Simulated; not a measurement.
# CeSi2Ir2, PBE: a self-consistent calculation at fixed positions

Program: an electronic-structure code (development build), plane waves with its own PAW datasets. The cell is a known structure type with other elements put in, at an estimated volume. It was generated, and needn't be a real material.

## Input

Lengths are in Å, energies in eV and positions fractional. Keys for the starting density, mixing and convergence are left out.

```yaml
crystal:
  lattice:
    - [0.0, 4.07803279, 0.0]
    - [4.07803279, 0.0, 0.0]
    - [2.0390169, 2.0390169, -5.0590034]
  atoms:
    - { symbol: Ce, position: [0.0, 0.0, 0.0], spin: 1.0 }
    - { symbol: Si, position: [0.3739, 0.3739, 0.2522] }
    - { symbol: Si, position: [0.6261, 0.6261, 0.7478] }
    - { symbol: Ir, position: [0.75, 0.25, 0.5], spin: 1.0 }
    - { symbol: Ir, position: [0.25, 0.75, 0.5], spin: 1.0 }
kpoints:
  mp_grid: { grid: [5, 5, 4], shift: [0.0, 0.0, 0.5] }
magnetization:
  spin_polarized: true
scf:
  occupations: { method: fermi_dirac }
hamiltonian:
  pseudopotentials: { kind: paw }
  xc: pbe
basis:
  ecutwfc: 420
```

## Result

- Free energy: -31723.0364 eV per cell, -6344.6073 eV per atom (its zero depends on the PAW datasets)
- Energy extrapolated to zero smearing: -31722.9488 eV per cell
- Valence electrons: 54
- k-points at the start of the run: 30
- Spin: collinear
- Total spin moment of the cell: about 0.4 μB

Electrons near each atom are the smooth valence density's integral over a sphere (radii in Å: Ce 1.40, Si 1.40, Ir 1.40). The spheres may overlap, only waves up to 11 Å⁻¹ are summed, and the values aren't ionic charges. The spin moments are the program's own, from other spheres that don't overlap.

| Atom | Electrons | Spin moment, μB |
|---|---|---|
| Ce 1 | 9.36 | 0.39 |
| Si 2 | 4.05 | 0.00 |
| Si 3 | 4.05 | 0.00 |
| Ir 4 | 16.29 | -0.01 |
| Ir 5 | 16.29 | -0.01 |

Long-wave Fourier components of the smooth valence density, as its integral over the cell times exp(-iG·r), in electrons:

| h k l | d, Å | Re | Im |
|---|---|---|---|
| 0 0 1 | 5.059 | -19.6 | 0.00 |
| 0 1 0 | 3.782 | 3.83 | 0.00 |
| 1 0 0 | 3.782 | 3.83 | 0.00 |
| 0 1 1 | 3.782 | 3.83 | 0.00 |
| 1 0 1 | 3.782 | 3.83 | 0.00 |
| 1 -1 0 | 2.884 | -13.1 | 0.00 |
| 1 1 1 | 2.884 | -13.1 | 0.00 |
| 0 1 2 | 2.599 | 4.37 | 0.00 |
| 1 0 2 | 2.599 | 4.37 | 0.00 |
| 0 1 -1 | 2.599 | 4.37 | 0.00 |
| 1 0 -1 | 2.599 | 4.37 | 0.00 |
| 0 0 2 | 2.530 | 18.2 | 0.00 |
| 1 1 2 | 2.505 | 19.2 | 0.00 |
| 1 -1 1 | 2.505 | 19.2 | 0.00 |

This state isn't known to be the ground state. An open f shell has many self-consistent states, and a run often ends in a higher one.
